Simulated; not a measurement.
# CsTeAg5Se2, r2SCAN: a self-consistent calculation at fixed positions

Program: an electronic-structure code (development build), plane waves with its own PAW datasets. The cell is a known structure type with other elements put in, at an estimated volume. It was generated, and needn't be a real material.

## Input

Lengths are in Å, energies in eV and positions fractional. Keys for the starting density, mixing and convergence are left out.

```yaml
crystal:
  lattice:
    - [4.361167, 0.0, 0.0]
    - [0.0, 4.361167, 0.0]
    - [0.0, 0.0, 11.428457]
  atoms:
    - { symbol: Cs, position: [0.5, 0.5, 0.5] }
    - { symbol: Te, position: [0.5, 0.5, 0.0] }
    - { symbol: Ag, position: [0.0, 0.0, 0.0] }
    - { symbol: Ag, position: [0.0, 0.5, 0.1962] }
    - { symbol: Ag, position: [0.5, 0.0, 0.1962] }
    - { symbol: Ag, position: [0.0, 0.5, 0.8038] }
    - { symbol: Ag, position: [0.5, 0.0, 0.8038] }
    - { symbol: Se, position: [0.0, 0.0, 0.32073] }
    - { symbol: Se, position: [0.0, 0.0, 0.67927] }
kpoints:
  mp_grid: { grid: [4, 4, 2], shift: [0.5, 0.5, 0.0] }
magnetization:
  spin_polarized: false
scf:
  occupations: { method: fermi_dirac }
  lower_state_search: "off"
hamiltonian:
  pseudopotentials: { kind: paw }
  xc: r2scan
basis:
  ecutwfc: 500
```

## Result

- Free energy: -61660.2849 eV per cell, -6851.1428 eV per atom (its zero depends on the PAW datasets)
- Energy extrapolated to zero smearing: -61660.2847 eV per cell
- Valence electrons: 152
- k-points at the start of the run: 6
- Spin: not polarised

Electrons near each atom are the smooth valence density's integral over a sphere (radii in Å: Cs 1.40, Te 1.40, Ag 1.40, Se 1.40). The spheres may overlap, only waves up to 11 Å⁻¹ are summed, and the values aren't ionic charges.

| Atom | Electrons |
|---|---|
| Cs 1 | 6.74 |
| Te 2 | 14.09 |
| Ag 3 | 17.95 |
| Ag 4 | 18.06 |
| Ag 5 | 18.06 |
| Ag 6 | 18.06 |
| Ag 7 | 18.06 |
| Se 8 | 15.14 |
| Se 9 | 15.14 |

Long-wave Fourier components of the smooth valence density, as its integral over the cell times exp(-iG·r), in electrons:

| h k l | d, Å | Re | Im |
|---|---|---|---|
| 0 0 1 | 11.428 | 36.5 | 0.00 |
| 0 0 2 | 5.714 | -33.7 | 0.00 |
| 0 1 0 | 4.361 | 24.6 | 0.00 |
| 1 0 0 | 4.361 | 24.6 | 0.00 |
| 0 1 1 | 4.075 | -2.98 | 0.00 |
| 0 1 -1 | 4.075 | -2.98 | 0.00 |
| 1 0 1 | 4.075 | -2.98 | 0.00 |
| 1 0 -1 | 4.075 | -2.98 | 0.00 |
| 0 0 3 | 3.809 | -3.77 | 0.00 |
| 0 1 2 | 3.467 | -15.5 | 0.00 |
| 0 1 -2 | 3.467 | -15.5 | 0.00 |
| 1 0 2 | 3.467 | -15.5 | 0.00 |
| 1 0 -2 | 3.467 | -15.5 | 0.00 |
| 1 1 0 | 3.084 | -3.76 | 0.00 |

This state isn't known to be the ground state.
